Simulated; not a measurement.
# Ge2Pt2La2, a composed functional: a self-consistent calculation at fixed positions

Program: an electronic-structure code (development build), plane waves with its own PAW datasets. The cell is a known structure type with other elements put in, then strained and with its atoms displaced. It was generated, and needn't be a real material.

## Input

Lengths are in Å, energies in eV and positions fractional. Keys for the starting density, mixing and convergence are left out.

```yaml
crystal:
  lattice:
    - [2.268209, 3.897516, -0.00877]
    - [-2.16249, 3.836479, -0.018712]
    - [0.017223, -0.027486, 7.743025]
  atoms:
    - { symbol: Ge, position: [0.325816, 0.358726, 0.452329] }
    - { symbol: Ge, position: [0.688405, 0.641225, 0.953227] }
    - { symbol: Pt, position: [0.340277, 0.347075, 0.980793] }
    - { symbol: Pt, position: [0.680717, 0.661658, 0.494421] }
    - { symbol: La, position: [0.985608, 0.005682, 0.262503] }
    - { symbol: La, position: [0.015427, 0.007805, 0.769256] }
kpoints:
  mp_grid: { grid: [5, 5, 3], shift: [0.5, 0.0, 0.5] }
magnetization:
  spin_polarized: false
scf:
  occupations: { method: fermi_dirac }
  lower_state_search: "off"
hamiltonian:
  pseudopotentials: { kind: paw }
  xc: { exchange: r2scan, correlation: pbe }
basis:
  ecutwfc: 500
```

## Result

- Free energy: -46208.0216 eV per cell, -7701.3369 eV per atom (its zero depends on the PAW datasets)
- Energy extrapolated to zero smearing: -46207.9356 eV per cell
- Valence electrons: 86
- k-points at the start of the run: 38
- Spin: not polarised

Electrons near each atom are the smooth valence density's integral over a sphere (radii in Å: Ge 1.40, Pt 1.40, La 1.40). The spheres may overlap, only waves up to 11 Å⁻¹ are summed, and the values aren't ionic charges.

| Atom | Electrons |
|---|---|
| Ge 1 | 13.18 |
| Ge 2 | 13.22 |
| Pt 3 | 17.13 |
| Pt 4 | 17.07 |
| La 5 | 8.22 |
| La 6 | 8.27 |

Long-wave Fourier components of the smooth valence density, as its integral over the cell times exp(-iG·r), in electrons:

| h k l | d, Å | Re | Im |
|---|---|---|---|
| 0 0 1 | 7.743 | 0.30 | 1.32 |
| 1 0 0 | 3.890 | -10.5 | 1.22 |
| 0 0 2 | 3.871 | 33.0 | 18.8 |
| 1 1 0 | 3.866 | -10.7 | 1.08 |
| 0 1 0 | 3.799 | -17.1 | -0.10 |
| 1 0 1 | 3.476 | -3.39 | -3.72 |
| 1 0 -1 | 3.475 | 2.65 | -3.04 |
| 1 1 -1 | 3.469 | -3.33 | 4.08 |
| 1 1 1 | 3.449 | 6.23 | 2.84 |
| 0 1 -1 | 3.421 | 2.80 | -4.25 |
| 0 1 1 | 3.400 | -3.43 | -5.39 |
| 1 1 -2 | 2.745 | -20.5 | 5.65 |
| 1 0 2 | 2.744 | -20.9 | -3.36 |
| 1 0 -2 | 2.743 | -23.5 | 5.81 |

This state isn't known to be the ground state.
